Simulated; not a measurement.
# Rb4Ga4H8, a composed functional: a self-consistent calculation at fixed positions

Program: an electronic-structure code (development build), plane waves with its own PAW datasets. The cell is strained, with displaced atoms. It was generated, and needn't be a real material.

## Input

Lengths are in Å, energies in eV and positions fractional. Keys for the starting density, mixing and convergence are left out.

```yaml
crystal:
  lattice:
    - [7.195076, 0.030763, 0.133205]
    - [0.018506, 4.456133, 0.05117]
    - [0.170609, 0.108947, 9.323309]
  atoms:
    - { symbol: Rb, position: [0.386423, 0.27621, 0.179468] }
    - { symbol: Rb, position: [0.129488, 0.760594, 0.675644] }
    - { symbol: Rb, position: [0.875673, 0.251387, 0.332185] }
    - { symbol: Rb, position: [0.615885, 0.753726, 0.837501] }
    - { symbol: Ga, position: [0.438976, 0.260807, 0.540209] }
    - { symbol: Ga, position: [0.068921, 0.747097, 0.037487] }
    - { symbol: Ga, position: [0.930738, 0.25004, 0.963376] }
    - { symbol: Ga, position: [0.560822, 0.76134, 0.4603] }
    - { symbol: H, position: [0.218205, 0.253097, 0.477906] }
    - { symbol: H, position: [0.27594, 0.745327, 0.98068] }
    - { symbol: H, position: [0.717169, 0.250033, 0.020172] }
    - { symbol: H, position: [0.77969, 0.749314, 0.5149] }
    - { symbol: H, position: [0.111178, 0.770308, 0.195794] }
    - { symbol: H, position: [0.39248, 0.255722, 0.706506] }
    - { symbol: H, position: [0.609935, 0.761075, 0.294474] }
    - { symbol: H, position: [0.899511, 0.25415, 0.79605] }
kpoints:
  mp_grid: { grid: [3, 4, 2], shift: [0.5, 0.5, 0.0] }
magnetization:
  spin_polarized: false
scf:
  occupations: { method: fermi_dirac }
  lower_state_search: "off"
hamiltonian:
  pseudopotentials: { kind: paw }
  xc: { exchange: r2scan, correlation: pbe }
basis:
  ecutwfc: 500
```

## Result

- Free energy: -28402.5128 eV per cell, -1775.1571 eV per atom (its zero depends on the PAW datasets)
- Energy extrapolated to zero smearing: -28402.5128 eV per cell
- Valence electrons: 96
- k-points at the start of the run: 12
- Spin: not polarised

Electrons near each atom are the smooth valence density's integral over a sphere (radii in Å: Rb 1.40, Ga 1.40, H 0.66). The spheres may overlap, only waves up to 11 Å⁻¹ are summed, and the values aren't ionic charges.

| Atom | Electrons |
|---|---|
| Rb 1 | 7.49 |
| Rb 2 | 7.49 |
| Rb 3 | 7.49 |
| Rb 4 | 7.48 |
| Ga 5 | 12.39 |
| Ga 6 | 12.51 |
| Ga 7 | 12.41 |
| Ga 8 | 12.41 |
| H 9 | 0.67 |
| H 10 | 0.71 |
| H 11 | 0.70 |
| H 12 | 0.67 |
| H 13 | 0.72 |
| H 14 | 0.70 |
| H 15 | 0.70 |
| H 16 | 0.70 |

Long-wave Fourier components of the smooth valence density, as its integral over the cell times exp(-iG·r), in electrons:

| h k l | d, Å | Re | Im |
|---|---|---|---|
| 0 0 1 | 9.317 | 0.24 | -0.28 |
| 1 0 0 | 7.191 | -1.19 | -0.13 |
| 1 0 1 | 5.796 | 32.9 | 0.54 |
| 1 0 -1 | 5.594 | 31.4 | 0.05 |
| 0 0 2 | 4.658 | 26.1 | 0.91 |
| 0 1 0 | 4.455 | -0.59 | 0.06 |
| 0 1 1 | 4.056 | -7.52 | 1.62 |
| 0 1 -1 | 3.984 | 6.00 | 0.03 |
| 1 0 2 | 3.977 | -20.5 | 0.88 |
| 1 0 -2 | 3.846 | 20.6 | 1.23 |
| 1 1 0 | 3.800 | 2.19 | 0.86 |
| 1 -1 0 | 3.774 | -0.96 | 1.11 |
| 2 0 0 | 3.596 | 26.0 | -0.09 |
| 1 1 1 | 3.568 | 13.2 | 0.05 |

This state isn't known to be the ground state.
